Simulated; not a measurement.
# LaZr3, r2SCAN: a self-consistent calculation at fixed positions

Program: an electronic-structure code (development build), plane waves with its own PAW datasets. The cell is a known structure type with other elements put in, at an estimated volume. It was generated, and needn't be a real material.

## Input

Lengths are in Å, energies in eV and positions fractional. Keys for the starting density, mixing and convergence are left out.

```yaml
crystal:
  lattice:
    - [4.35049, 0.0, 0.0]
    - [0.0, 4.35049, 0.0]
    - [0.0, 0.0, 4.35049]
  atoms:
    - { symbol: La, position: [0.0, 0.0, 0.0] }
    - { symbol: Zr, position: [0.0, 0.5, 0.5] }
    - { symbol: Zr, position: [0.5, 0.0, 0.5] }
    - { symbol: Zr, position: [0.5, 0.5, 0.0] }
kpoints:
  mp_grid: { grid: [4, 4, 4], shift: [0.5, 0.5, 0.5] }
magnetization:
  spin_polarized: false
scf:
  occupations: { method: cold, width: 0.0209 }
  lower_state_search: "off"
hamiltonian:
  pseudopotentials: { kind: paw }
  xc: r2scan
basis:
  ecutwfc: 500
```

## Result

- Free energy: -18847.8613 eV per cell, -4711.9653 eV per atom (its zero depends on the PAW datasets)
- Energy extrapolated to zero smearing: -18847.8604 eV per cell
- Valence electrons: 47
- k-points at the start of the run: 4
- Spin: not polarised

Electrons near each atom are the smooth valence density's integral over a sphere (radii in Å: La 1.40, Zr 1.40). The spheres may overlap, only waves up to 11 Å⁻¹ are summed, and the values aren't ionic charges.

| Atom | Electrons |
|---|---|
| La 1 | 8.75 |
| Zr 2 | 10.32 |
| Zr 3 | 10.32 |
| Zr 4 | 10.32 |

Long-wave Fourier components of the smooth valence density, as its integral over the cell times exp(-iG·r), in electrons:

| h k l | d, Å | Re | Im |
|---|---|---|---|
| 0 0 1 | 4.351 | -1.76 | 0.00 |
| 0 1 0 | 4.351 | -1.76 | 0.00 |
| 1 0 0 | 4.351 | -1.76 | 0.00 |
| 0 1 1 | 3.076 | -1.89 | 0.00 |
| 0 1 -1 | 3.076 | -1.89 | 0.00 |
| 1 0 1 | 3.076 | -1.89 | 0.00 |
| 1 0 -1 | 3.076 | -1.89 | 0.00 |
| 1 1 0 | 3.076 | -1.89 | 0.00 |
| 1 -1 0 | 3.076 | -1.89 | 0.00 |
| 1 1 1 | 2.512 | 16.6 | 0.00 |
| 1 1 -1 | 2.512 | 16.6 | 0.00 |
| 1 -1 1 | 2.512 | 16.6 | 0.00 |
| 1 -1 -1 | 2.512 | 16.6 | 0.00 |
| 0 0 2 | 2.175 | 13.0 | 0.00 |

This state isn't known to be the ground state.
